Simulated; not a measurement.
# Sb12Rh4, a composed functional: a self-consistent calculation at fixed positions

Program: an electronic-structure code (development build), plane waves with its own PAW datasets. The cell is a known structure type with other elements put in, at an estimated volume. It was generated, and needn't be a real material.

## Input

Lengths are in Å, energies in eV and positions fractional. Keys for the starting density, mixing and convergence are left out.

```yaml
crystal:
  lattice:
    - [-4.639996, 4.639996, 4.639996]
    - [4.639996, -4.639996, 4.639996]
    - [4.639996, 4.639996, -4.639996]
  atoms:
    - { symbol: Sb, position: [0.5, 0.157, 0.343] }
    - { symbol: Sb, position: [0.814, 0.157, 0.657] }
    - { symbol: Sb, position: [0.5, 0.843, 0.657] }
    - { symbol: Sb, position: [0.186, 0.843, 0.343] }
    - { symbol: Sb, position: [0.343, 0.5, 0.157] }
    - { symbol: Sb, position: [0.657, 0.814, 0.157] }
    - { symbol: Sb, position: [0.657, 0.5, 0.843] }
    - { symbol: Sb, position: [0.343, 0.186, 0.843] }
    - { symbol: Sb, position: [0.157, 0.343, 0.5] }
    - { symbol: Sb, position: [0.157, 0.657, 0.814] }
    - { symbol: Sb, position: [0.843, 0.657, 0.5] }
    - { symbol: Sb, position: [0.843, 0.343, 0.186] }
    - { symbol: Rh, position: [0.5, 0.5, 0.5] }
    - { symbol: Rh, position: [0.0, 0.0, 0.5] }
    - { symbol: Rh, position: [0.5, 0.0, 0.0] }
    - { symbol: Rh, position: [0.0, 0.5, 0.0] }
kpoints:
  mp_grid: { grid: [3, 3, 3], shift: [0.0, 0.0, 0.0] }
magnetization:
  spin_polarized: false
scf:
  occupations: { method: methfessel_paxton, width: 0.0688 }
  lower_state_search: "off"
hamiltonian:
  pseudopotentials: { kind: paw }
  xc: { exchange: { rpw86: 0.72, pbe: 0.28 }, correlation: pbesol }
basis:
  ecutwfc: 420
```

## Result

- Free energy: -104142.2850 eV per cell, -6508.8928 eV per atom (its zero depends on the PAW datasets)
- Energy extrapolated to zero smearing: -104142.2845 eV per cell
- Valence electrons: 248
- k-points at the start of the run: 4
- Spin: not polarised

Electrons near each atom are the smooth valence density's integral over a sphere (radii in Å: Sb 1.40, Rh 1.40). The spheres may overlap, only waves up to 11 Å⁻¹ are summed, and the values aren't ionic charges.

| Atom | Electrons |
|---|---|
| Sb 1 | 13.18 |
| Sb 2 | 13.18 |
| Sb 3 | 13.18 |
| Sb 4 | 13.18 |
| Sb 5 | 13.18 |
| Sb 6 | 13.18 |
| Sb 7 | 13.18 |
| Sb 8 | 13.18 |
| Sb 9 | 13.18 |
| Sb 10 | 13.18 |
| Sb 11 | 13.18 |
| Sb 12 | 13.18 |
| Rh 13 | 16.53 |
| Rh 14 | 16.53 |
| Rh 15 | 16.53 |
| Rh 16 | 16.53 |

Long-wave Fourier components of the smooth valence density, as its integral over the cell times exp(-iG·r), in electrons:

| h k l | d, Å | Re | Im |
|---|---|---|---|
| 0 0 1 | 6.562 | -16.0 | 0.00 |
| 0 1 0 | 6.562 | -16.0 | 0.00 |
| 0 1 -1 | 6.562 | -16.0 | 0.00 |
| 1 0 0 | 6.562 | -16.0 | 0.00 |
| 1 0 -1 | 6.562 | -16.0 | 0.00 |
| 1 -1 0 | 6.562 | -16.0 | 0.00 |
| 1 1 -1 | 4.640 | -45.5 | 0.00 |
| 1 -1 1 | 4.640 | -45.5 | 0.00 |
| 1 -1 -1 | 4.640 | -45.5 | 0.00 |
| 0 1 1 | 3.788 | -12.8 | 0.00 |
| 0 1 -2 | 3.788 | -12.8 | 0.00 |
| 0 2 -1 | 3.788 | -12.8 | 0.00 |
| 1 0 1 | 3.788 | -12.8 | 0.00 |
| 1 0 -2 | 3.788 | -12.8 | 0.00 |

This state isn't known to be the ground state.
